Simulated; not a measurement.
# C4B4Dy2, r2SCAN: a self-consistent calculation at fixed positions

Program: an electronic-structure code (development build), plane waves with its own PAW datasets. The cell matches entry 1522266 of the Crystallography Open Database, at 1.049 times its volume per atom.

## Input

Lengths are in Å, energies in eV and positions fractional. Keys for the starting density, mixing and convergence are left out.

```yaml
crystal:
  lattice:
    - [5.428121, 0.0, 0.0]
    - [0.0, 5.428121, 0.0]
    - [0.0, 0.0, 3.599102]
  atoms:
    - { symbol: C, position: [0.163, 0.663, 0.5] }
    - { symbol: C, position: [0.337, 0.163, 0.5] }
    - { symbol: C, position: [0.837, 0.337, 0.5] }
    - { symbol: C, position: [0.663, 0.837, 0.5] }
    - { symbol: B, position: [0.364, 0.864, 0.5] }
    - { symbol: B, position: [0.136, 0.364, 0.5] }
    - { symbol: B, position: [0.636, 0.136, 0.5] }
    - { symbol: B, position: [0.864, 0.636, 0.5] }
    - { symbol: Dy, position: [0.0, 0.0, 0.0] }
    - { symbol: Dy, position: [0.5, 0.5, 0.0] }
kpoints:
  mp_grid: { grid: [4, 4, 5], shift: [0.0, 0.0, 0.5] }
magnetization:
  spin_polarized: false
scf:
  occupations: { method: fermi_dirac }
  lower_state_search: standard
hamiltonian:
  pseudopotentials: { kind: paw }
  xc: r2scan
basis:
  ecutwfc: 500
```

## Result

- Free energy: -22865.1810 eV per cell, -2286.5181 eV per atom (its zero depends on the PAW datasets)
- Energy extrapolated to zero smearing: -22864.8839 eV per cell
- Valence electrons: 68
- k-points at the start of the run: 42 (the crystal's symmetry wasn't imposed)
- Spin: not polarised

Electrons near each atom are the smooth valence density's integral over a sphere (radii in Å: C 1.06, B 1.15, Dy 1.40). The spheres may overlap, only waves up to 11 Å⁻¹ are summed, and the values aren't ionic charges.

| Atom | Electrons |
|---|---|
| C 1 | 4.27 |
| C 2 | 4.27 |
| C 3 | 4.27 |
| C 4 | 4.27 |
| B 5 | 3.69 |
| B 6 | 3.69 |
| B 7 | 3.69 |
| B 8 | 3.69 |
| Dy 9 | 17.92 |
| Dy 10 | 17.92 |

Long-wave Fourier components of the smooth valence density, as its integral over the cell times exp(-iG·r), in electrons:

| h k l | d, Å | Re | Im |
|---|---|---|---|
| 1 1 0 | 3.838 | 23.0 | 0.00 |
| 1 -1 0 | 3.838 | 23.0 | 0.00 |
| 0 0 1 | 3.599 | 10.2 | 0.00 |
| 0 2 0 | 2.714 | 18.6 | 0.00 |
| 2 0 0 | 2.714 | 18.6 | 0.00 |
| 1 1 1 | 2.625 | 26.9 | 0.00 |
| 1 1 -1 | 2.625 | 26.9 | 0.00 |
| 1 -1 1 | 2.625 | 26.9 | 0.00 |
| 1 -1 -1 | 2.625 | 26.9 | 0.00 |
| 1 2 0 | 2.428 | -2.96 | 0.00 |
| 1 -2 0 | 2.428 | 2.96 | 0.00 |
| 2 1 0 | 2.428 | 2.96 | 0.00 |
| 2 -1 0 | 2.428 | -2.96 | 0.00 |
| 0 2 1 | 2.167 | 22.3 | 0.00 |

This state isn't known to be the ground state.
